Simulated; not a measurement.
# CeS, PBE0: a self-consistent calculation at fixed positions

Program: an electronic-structure code (development build), plane waves with its own PAW datasets. The cell matches entry 1525425 of the Crystallography Open Database, at 0.983 times its volume per atom.

## Input

Lengths are in Å, energies in eV and positions fractional. Keys for the starting density, mixing and convergence are left out.

```yaml
crystal:
  lattice:
    - [0.0, 2.866612, 2.866612]
    - [2.866612, 0.0, 2.866612]
    - [2.866612, 2.866612, 0.0]
  atoms:
    - { symbol: Ce, position: [0.0, 0.0, 0.0], spin: 1.0 }
    - { symbol: S, position: [0.5, 0.5, 0.5] }
kpoints:
  mp_grid: { grid: [5, 5, 5], shift: [0, 0, 0] }
magnetization:
  spin_polarized: true
scf:
  occupations: { method: gaussian, width: 0.0657 }
hamiltonian:
  pseudopotentials: { kind: paw }
  xc: pbe0
basis:
  ecutwfc: 420
```

## Result

- Free energy: -7485.1434 eV per cell, -3742.5717 eV per atom (its zero depends on the PAW datasets)
- Energy extrapolated to zero smearing: -7485.1433 eV per cell
- Valence electrons: 18
- k-points at the start of the run: 10
- Spin: collinear
- Total spin moment of the cell: about 1.2 μB

Electrons near each atom are the smooth valence density's integral over a sphere (radii in Å: Ce 1.40, S 1.32). The spheres may overlap, only waves up to 11 Å⁻¹ are summed, and the values aren't ionic charges. The spin moments are the program's own, from other spheres that don't overlap.

| Atom | Electrons | Spin moment, μB |
|---|---|---|
| Ce 1 | 9.35 | 1.02 |
| S 2 | 5.52 | 0.00 |

Long-wave Fourier components of the smooth valence density, as its integral over the cell times exp(-iG·r), in electrons:

| h k l | d, Å | Re | Im |
|---|---|---|---|
| 0 0 1 | 3.310 | 2.22 | 0.00 |
| 0 1 0 | 3.310 | 2.22 | 0.00 |
| 1 0 0 | 3.310 | 2.22 | 0.00 |
| 1 1 1 | 3.310 | 2.22 | 0.00 |
| 0 1 1 | 2.867 | 6.66 | 0.00 |
| 1 0 1 | 2.867 | 6.66 | 0.00 |
| 1 1 0 | 2.867 | 6.65 | 0.00 |
| 0 1 -1 | 2.027 | 2.50 | 0.00 |
| 1 0 -1 | 2.027 | 2.49 | 0.00 |
| 1 1 2 | 2.027 | 2.49 | 0.00 |
| 1 2 1 | 2.027 | 2.49 | 0.00 |
| 1 -1 0 | 2.027 | 2.49 | 0.00 |
| 2 1 1 | 2.027 | 2.50 | 0.00 |
| 0 1 2 | 1.729 | 0.34 | 0.00 |

This state isn't known to be the ground state. A hybrid can settle in a wrong state on a partly filled d or f shell, so these values are doubtful.
